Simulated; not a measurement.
# TiF6K2Na, r2SCAN: a self-consistent calculation at fixed positions

Program: an electronic-structure code (development build), plane waves with its own PAW datasets. The cell is a known structure type with other elements put in, at an estimated volume. It was generated, and needn't be a real material.

## Input

Lengths are in Å, energies in eV and positions fractional. Keys for the starting density, mixing and convergence are left out.

```yaml
crystal:
  lattice:
    - [0.0, 4.10594651, 4.10594651]
    - [4.10594651, 0.0, 4.10594651]
    - [4.10594651, 4.10594651, 0.0]
  symmetry: { detect: false, time_reversal: true }
  atoms:
    - { symbol: Ti, position: [0.0, 0.0, 0.0], spin: 1.0 }
    - { symbol: F, position: [0.7707, 0.2293, 0.2293] }
    - { symbol: F, position: [0.2293, 0.7707, 0.2293] }
    - { symbol: F, position: [0.2293, 0.7707, 0.7707] }
    - { symbol: F, position: [0.7707, 0.2293, 0.7707] }
    - { symbol: F, position: [0.2293, 0.2293, 0.7707] }
    - { symbol: F, position: [0.7707, 0.7707, 0.2293] }
    - { symbol: K, position: [0.25, 0.25, 0.25] }
    - { symbol: K, position: [0.75, 0.75, 0.75] }
    - { symbol: Na, position: [0.5, 0.5, 0.5] }
kpoints:
  mp_grid: { grid: [4, 4, 4], shift: [0.0, 0.0, 0.0] }
magnetization:
  spin_polarized: true
  magnetic_field: -76.26
scf:
  occupations: { method: methfessel_paxton, width: 0.197 }
  lower_state_search: standard
hamiltonian:
  pseudopotentials: { kind: paw }
  xc: r2scan
basis:
  ecutwfc: 500
```

## Result

- Free energy: -11952.1579 eV per cell, -1195.2158 eV per atom (its zero depends on the PAW datasets)
- Energy extrapolated to zero smearing: -11952.1588 eV per cell
- Valence electrons: 81
- k-points at the start of the run: 36
- Spin: collinear
- Total spin moment of the cell: about -1.0 μB

Electrons near each atom are the smooth valence density's integral over a sphere (radii in Å: Ti 1.40, F 0.96, K 1.40, Na 1.40). The spheres may overlap, only waves up to 11 Å⁻¹ are summed, and the values aren't ionic charges. The spin moments are the program's own, from other spheres that don't overlap.

| Atom | Electrons | Spin moment, μB |
|---|---|---|
| Ti 1 | 12.52 | -0.68 |
| F 2 | 6.80 | -0.02 |
| F 3 | 6.79 | 0.00 |
| F 4 | 6.80 | -0.02 |
| F 5 | 6.79 | 0.00 |
| F 6 | 6.79 | 0.00 |
| F 7 | 6.79 | 0.00 |
| K 8 | 7.82 | 0.00 |
| K 9 | 7.82 | 0.00 |
| Na 10 | 8.56 | 0.00 |

Long-wave Fourier components of the smooth valence density, as its integral over the cell times exp(-iG·r), in electrons:

| h k l | d, Å | Re | Im |
|---|---|---|---|
| 0 0 1 | 4.741 | 6.64 | 0.00 |
| 0 1 0 | 4.741 | 6.64 | 0.00 |
| 1 0 0 | 4.741 | 6.67 | 0.00 |
| 1 1 1 | 4.741 | 6.67 | 0.00 |
| 0 1 1 | 4.106 | 16.4 | 0.00 |
| 1 0 1 | 4.106 | 16.5 | 0.00 |
| 1 1 0 | 4.106 | 16.5 | 0.00 |
| 0 1 -1 | 2.903 | 13.2 | 0.00 |
| 1 0 -1 | 2.903 | 13.3 | 0.00 |
| 1 1 2 | 2.903 | 13.3 | 0.00 |
| 1 2 1 | 2.903 | 13.3 | 0.00 |
| 1 -1 0 | 2.903 | 13.3 | 0.00 |
| 2 1 1 | 2.903 | 13.4 | 0.00 |
| 1 1 -1 | 2.476 | -1.17 | 0.00 |

This state isn't known to be the ground state.
